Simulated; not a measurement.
# As6Ga2In2, a composed functional: a self-consistent calculation at fixed positions

Program: an electronic-structure code (development build), plane waves with its own PAW datasets. The cell is a known structure type with other elements put in, at an estimated volume. It was generated, and needn't be a real material.

## Input

Lengths are in Å, energies in eV and positions fractional. Keys for the starting density, mixing and convergence are left out.

```yaml
crystal:
  lattice:
    - [1.959286, 3.393578, 0.0]
    - [-1.959286, 3.393578, 0.0]
    - [0.0, 0.0, 14.252474]
  atoms:
    - { symbol: As, position: [0.3333, 0.3334, 0.0861] }
    - { symbol: As, position: [0.6666, 0.6667, 0.5861] }
    - { symbol: As, position: [0.3333, 0.3334, 0.4139] }
    - { symbol: As, position: [0.6667, 0.6667, 0.9139] }
    - { symbol: As, position: [0.0, 0.0, 0.25] }
    - { symbol: As, position: [0.0, 0.0, 0.75] }
    - { symbol: Ga, position: [0.3333, 0.3334, 0.25] }
    - { symbol: Ga, position: [0.6666, 0.6667, 0.75] }
    - { symbol: In, position: [0.0, 0.0, 0.0] }
    - { symbol: In, position: [0.0, 0.0, 0.5] }
kpoints:
  mp_grid: { grid: [3, 3, 1], shift: [0, 0, 0] }
magnetization:
  spin_polarized: false
scf:
  occupations: { method: fermi_dirac, width: 0.0158 }
hamiltonian:
  pseudopotentials: { kind: paw }
  xc:
    exchange: hjs_pbesol
    correlation: pbesol
    exx: { coeff: 0.26, omega: 0.23 }
basis:
  ecutwfc: 420
```

## Result

The hybrid ran on the mesh above. Its free energy and density were then corrected to a 5×5×2 mesh, by adding the change that a PBEsol run showed between the two meshes.

- Free energy: -47565.9522 eV per cell, -4756.5952 eV per atom (its zero depends on the PAW datasets)
- Valence electrons: 142
- k-points at the start of the run: 5
- Spin: not polarised

Electrons near each atom are the smooth valence density's integral over a sphere (radii in Å: As 1.40, Ga 1.40, In 1.40). The spheres may overlap, only waves up to 11 Å⁻¹ are summed, and the values aren't ionic charges.

| Atom | Electrons |
|---|---|
| As 1 | 14.25 |
| As 2 | 14.25 |
| As 3 | 14.25 |
| As 4 | 14.25 |
| As 5 | 14.38 |
| As 6 | 14.38 |
| Ga 7 | 12.87 |
| Ga 8 | 12.87 |
| In 9 | 11.88 |
| In 10 | 11.88 |

Long-wave Fourier components of the smooth valence density, as its integral over the cell times exp(-iG·r), in electrons:

| h k l | d, Å | Re | Im |
|---|---|---|---|
| 0 0 2 | 7.126 | -2.53 | 0.00 |
| 0 0 4 | 3.563 | 34.5 | 0.00 |
| 0 1 0 | 3.394 | 7.02 | 0.01 |
| 1 0 0 | 3.394 | 7.03 | -0.01 |
| 1 1 0 | 3.394 | 7.03 | 0.00 |
| 0 1 1 | 3.301 | -35.6 | 0.01 |
| 0 1 -1 | 3.301 | 35.6 | -0.01 |
| 1 0 1 | 3.301 | -35.6 | -0.01 |
| 1 0 -1 | 3.301 | 35.6 | 0.01 |
| 1 1 1 | 3.301 | 35.6 | 0.00 |
| 1 1 -1 | 3.301 | -35.6 | 0.01 |
| 0 1 2 | 3.064 | -5.39 | 0.00 |
| 0 1 -2 | 3.064 | -5.39 | 0.00 |
| 1 0 2 | 3.064 | -5.39 | 0.01 |

This state isn't known to be the ground state.
